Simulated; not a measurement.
# Br2Ba2H2, r2SCAN: a self-consistent calculation at fixed positions

Program: an electronic-structure code (development build), plane waves with its own PAW datasets. The cell is a known structure type with other elements put in, at an estimated volume. It was generated, and needn't be a real material.

## Input

Lengths are in Å, energies in eV and positions fractional. Keys for the starting density, mixing and convergence are left out.

```yaml
crystal:
  lattice:
    - [4.512286, 0.0, 0.0]
    - [0.0, 4.512286, 0.0]
    - [0.0, 0.0, 7.432847]
  atoms:
    - { symbol: Br, position: [0.25, 0.25, 0.6526] }
    - { symbol: Br, position: [0.75, 0.75, 0.3474] }
    - { symbol: Ba, position: [0.25, 0.25, 0.2091] }
    - { symbol: Ba, position: [0.75, 0.75, 0.7909] }
    - { symbol: H, position: [0.75, 0.25, 0.0] }
    - { symbol: H, position: [0.25, 0.75, 0.0] }
kpoints:
  mp_grid: { grid: [4, 4, 3], shift: [0.5, 0.5, 0.0] }
magnetization:
  spin_polarized: false
scf:
  occupations: { method: methfessel_paxton, width: 0.0745 }
  lower_state_search: "off"
hamiltonian:
  pseudopotentials: { kind: paw }
  xc: r2scan
basis:
  ecutwfc: 500
```

## Result

- Free energy: -17556.4862 eV per cell, -2926.0810 eV per atom (its zero depends on the PAW datasets)
- Energy extrapolated to zero smearing: -17556.4862 eV per cell
- Valence electrons: 36
- k-points at the start of the run: 6
- Spin: not polarised

Electrons near each atom are the smooth valence density's integral over a sphere (radii in Å: Br 1.40, Ba 1.40, H 0.66). The spheres may overlap, only waves up to 11 Å⁻¹ are summed, and the values aren't ionic charges.

| Atom | Electrons |
|---|---|
| Br 1 | 6.15 |
| Br 2 | 6.15 |
| Ba 3 | 7.33 |
| Ba 4 | 7.33 |
| H 5 | 0.64 |
| H 6 | 0.64 |

Long-wave Fourier components of the smooth valence density, as its integral over the cell times exp(-iG·r), in electrons:

| h k l | d, Å | Re | Im |
|---|---|---|---|
| 0 0 1 | 7.433 | -0.83 | 0.00 |
| 0 1 1 | 3.857 | -2.74 | 0.00 |
| 0 1 -1 | 3.857 | 2.74 | 0.00 |
| 1 0 1 | 3.857 | -2.74 | 0.00 |
| 1 0 -1 | 3.857 | 2.74 | 0.00 |
| 0 0 2 | 3.716 | -9.01 | 0.00 |
| 1 1 0 | 3.191 | -12.4 | 0.00 |
| 1 -1 0 | 3.191 | 12.4 | 0.00 |
| 1 1 1 | 2.932 | 3.21 | 0.00 |
| 1 1 -1 | 2.932 | 3.21 | 0.00 |
| 1 -1 1 | 2.932 | -3.21 | 0.00 |
| 1 -1 -1 | 2.932 | -3.21 | 0.00 |
| 0 1 2 | 2.869 | -8.06 | 0.00 |
| 0 1 -2 | 2.869 | 8.06 | 0.00 |

This state isn't known to be the ground state.
